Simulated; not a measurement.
# OsZr, r2SCAN: a self-consistent calculation at fixed positions

Program: an electronic-structure code (development build), plane waves with its own PAW datasets. The cell is a known structure type with other elements put in, at an estimated volume. It was generated, and needn't be a real material.

## Input

Lengths are in Å, energies in eV and positions fractional. Keys for the starting density, mixing and convergence are left out.

```yaml
crystal:
  lattice:
    - [3.174154, 0.0, 0.0]
    - [0.0, 3.174154, 0.0]
    - [0.0, 0.0, 3.174154]
  atoms:
    - { symbol: Os, position: [0.5, 0.5, 0.5] }
    - { symbol: Zr, position: [0.0, 0.0, 0.0] }
kpoints:
  mp_grid: { grid: [6, 6, 6], shift: [0.0, 0.0, 0.0] }
magnetization:
  spin_polarized: false
scf:
  occupations: { method: fermi_dirac }
  lower_state_search: "off"
hamiltonian:
  pseudopotentials: { kind: paw }
  xc: r2scan
basis:
  ecutwfc: 500
```

## Result

- Free energy: -15593.6502 eV per cell, -7796.8251 eV per atom (its zero depends on the PAW datasets)
- Energy extrapolated to zero smearing: -15593.6384 eV per cell
- Valence electrons: 28
- k-points at the start of the run: 20
- Spin: not polarised

Electrons near each atom are the smooth valence density's integral over a sphere (radii in Å: Os 1.40, Zr 1.40). The spheres may overlap, only waves up to 11 Å⁻¹ are summed, and the values aren't ionic charges.

| Atom | Electrons |
|---|---|
| Os 1 | 15.11 |
| Zr 2 | 10.46 |

Long-wave Fourier components of the smooth valence density, as its integral over the cell times exp(-iG·r), in electrons:

| h k l | d, Å | Re | Im |
|---|---|---|---|
| 0 0 1 | 3.174 | -3.31 | 0.00 |
| 0 1 0 | 3.174 | -3.31 | 0.00 |
| 1 0 0 | 3.174 | -3.31 | 0.00 |
| 0 1 1 | 2.244 | 10.1 | 0.00 |
| 0 1 -1 | 2.244 | 10.1 | 0.00 |
| 1 0 1 | 2.244 | 10.1 | 0.00 |
| 1 0 -1 | 2.244 | 10.1 | 0.00 |
| 1 1 0 | 2.244 | 10.1 | 0.00 |
| 1 -1 0 | 2.244 | 10.1 | 0.00 |
| 1 1 1 | 1.833 | -1.62 | 0.00 |
| 1 1 -1 | 1.833 | -1.62 | 0.00 |
| 1 -1 1 | 1.833 | -1.62 | 0.00 |
| 1 -1 -1 | 1.833 | -1.62 | 0.00 |
| 0 0 2 | 1.587 | 4.66 | 0.00 |

This state isn't known to be the ground state.
